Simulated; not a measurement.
# S6Lu3Ce, PBE: a self-consistent calculation at fixed positions

Program: an electronic-structure code (development build), plane waves with its own PAW datasets. The cell is a crystal's, with a point defect. It was generated, and needn't be a real material.

## Input

Lengths are in Å, energies in eV and positions fractional. Keys for the starting density, mixing and convergence are left out.

```yaml
crystal:
  lattice:
    - [3.145051, -2.291177, -5.291636]
    - [-3.186004, 5.969893, 0.125259]
    - [4.041653, 2.22784, 5.301386]
  atoms:
    - { symbol: S, position: [0.493248, 0.953376, 0.757516] }
    - { symbol: S, position: [0.809472, 0.539896, 0.751253] }
    - { symbol: S, position: [0.200784, 0.262495, 0.752169] }
    - { symbol: S, position: [0.497107, 0.046178, 0.238696] }
    - { symbol: S, position: [0.194108, 0.453748, 0.251542] }
    - { symbol: S, position: [0.804953, 0.749482, 0.232189] }
    - { symbol: Lu, position: [0.682109, 0.325938, 0.041595] }
    - { symbol: Lu, position: [0.285137, 0.153973, 0.457734] }
    - { symbol: Lu, position: [0.321643, 0.65559, 0.967275] }
    - { symbol: Ce, position: [0.703215, 0.866169, 0.568426] }
kpoints:
  mp_grid: { grid: [4, 4, 3], shift: [0.0, 0.0, 0.5] }
magnetization:
  spin_polarized: false
scf:
  occupations: { method: fermi_dirac }
  lower_state_search: "off"
hamiltonian:
  pseudopotentials: { kind: paw }
  xc: pbe
basis:
  ecutwfc: 420
```

## Result

- Free energy: -56203.6149 eV per cell, -5620.3615 eV per atom (its zero depends on the PAW datasets)
- Energy extrapolated to zero smearing: -56203.4604 eV per cell
- Valence electrons: 123
- k-points at the start of the run: 26
- Spin: not polarised

Electrons near each atom are the smooth valence density's integral over a sphere (radii in Å: S 1.32, Lu 1.40, Ce 1.40). The spheres may overlap, only waves up to 11 Å⁻¹ are summed, and the values aren't ionic charges.

| Atom | Electrons |
|---|---|
| S 1 | 5.61 |
| S 2 | 5.50 |
| S 3 | 5.60 |
| S 4 | 5.54 |
| S 5 | 5.54 |
| S 6 | 5.51 |
| Lu 7 | 23.07 |
| Lu 8 | 22.97 |
| Lu 9 | 23.07 |
| Ce 10 | 9.49 |

Long-wave Fourier components of the smooth valence density, as its integral over the cell times exp(-iG·r), in electrons:

| h k l | d, Å | Re | Im |
|---|---|---|---|
| 0 0 1 | 6.025 | 14.7 | -3.23 |
| 1 -1 0 | 5.579 | -6.34 | -6.94 |
| 0 1 0 | 5.413 | -4.52 | -12.8 |
| 1 0 -1 | 5.245 | -11.7 | 12.8 |
| 1 -1 -1 | 4.915 | -29.0 | 11.5 |
| 0 1 -1 | 4.783 | -25.1 | 12.0 |
| 1 0 0 | 4.711 | -27.3 | -13.0 |
| 1 -1 1 | 3.582 | -45.9 | 8.80 |
| 0 1 1 | 3.543 | -42.1 | 8.97 |
| 1 0 -2 | 3.477 | -45.6 | -12.2 |
| 1 -2 0 | 3.381 | 50.7 | -1.26 |
| 2 -1 -1 | 3.275 | 50.1 | 3.89 |
| 1 1 -1 | 3.169 | 48.7 | 4.76 |
| 1 -1 -2 | 3.075 | -1.18 | -12.0 |

This state isn't known to be the ground state.
